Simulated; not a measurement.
# In4Au2Ca2, PBE: a self-consistent calculation at fixed positions

Program: an electronic-structure code (development build), plane waves with its own PAW datasets. The cell is strained, with displaced atoms. It was generated, and needn't be a real material.

## Input

Lengths are in Å, energies in eV and positions fractional. Keys for the starting density, mixing and convergence are left out.

```yaml
crystal:
  lattice:
    - [4.551489, 0.023695, -0.018315]
    - [2.247841, -5.335493, -0.015253]
    - [0.030489, -0.008617, -7.432979]
  atoms:
    - { symbol: In, position: [0.398895, 0.285067, 0.885247] }
    - { symbol: In, position: [0.60655, 0.718005, 0.468966] }
    - { symbol: In, position: [0.599839, 0.753053, 0.060957] }
    - { symbol: In, position: [0.424123, 0.228071, 0.586095] }
    - { symbol: Au, position: [0.701267, 0.492354, 0.705525] }
    - { symbol: Au, position: [0.182972, 0.50981, 0.246563] }
    - { symbol: Ca, position: [0.153165, 0.867095, 0.740164] }
    - { symbol: Ca, position: [0.916249, 0.143266, 0.234744] }
kpoints:
  mp_grid: { grid: [4, 4, 3], shift: [0.0, 0.0, 0.0] }
magnetization:
  spin_polarized: false
scf:
  occupations: { method: fermi_dirac }
  lower_state_search: "off"
hamiltonian:
  pseudopotentials: { kind: paw }
  xc: pbe
basis:
  ecutwfc: 420
```

## Result

- Free energy: -52321.2371 eV per cell, -6540.1546 eV per atom (its zero depends on the PAW datasets)
- Energy extrapolated to zero smearing: -52321.1859 eV per cell
- Valence electrons: 110
- k-points at the start of the run: 26
- Spin: not polarised

Electrons near each atom are the smooth valence density's integral over a sphere (radii in Å: In 1.40, Au 1.40, Ca 1.40). The spheres may overlap, only waves up to 11 Å⁻¹ are summed, and the values aren't ionic charges.

| Atom | Electrons |
|---|---|
| In 1 | 11.87 |
| In 2 | 12.11 |
| In 3 | 11.49 |
| In 4 | 11.95 |
| Au 5 | 18.49 |
| Au 6 | 17.86 |
| Ca 7 | 8.67 |
| Ca 8 | 8.45 |

Long-wave Fourier components of the smooth valence density, as its integral over the cell times exp(-iG·r), in electrons:

| h k l | d, Å | Re | Im |
|---|---|---|---|
| 0 0 1 | 7.433 | -6.01 | 6.45 |
| 0 1 0 | 5.347 | -24.8 | 0.05 |
| 0 1 1 | 4.346 | 10.6 | 0.75 |
| 0 1 -1 | 4.336 | -4.10 | -0.44 |
| 1 0 0 | 4.204 | -19.8 | -0.32 |
| 1 1 0 | 4.172 | -6.05 | -3.14 |
| 0 0 2 | 3.716 | -18.4 | -11.8 |
| 1 0 1 | 3.669 | -4.70 | -20.4 |
| 1 1 1 | 3.651 | 9.79 | 12.3 |
| 1 0 -1 | 3.649 | 10.9 | 11.9 |
| 1 1 -1 | 3.625 | -10.9 | -2.85 |
| 0 1 2 | 3.055 | 16.3 | 10.3 |
| 0 1 -2 | 3.048 | 11.0 | 5.49 |
| 1 -1 0 | 2.821 | 14.5 | -1.81 |

This state isn't known to be the ground state.
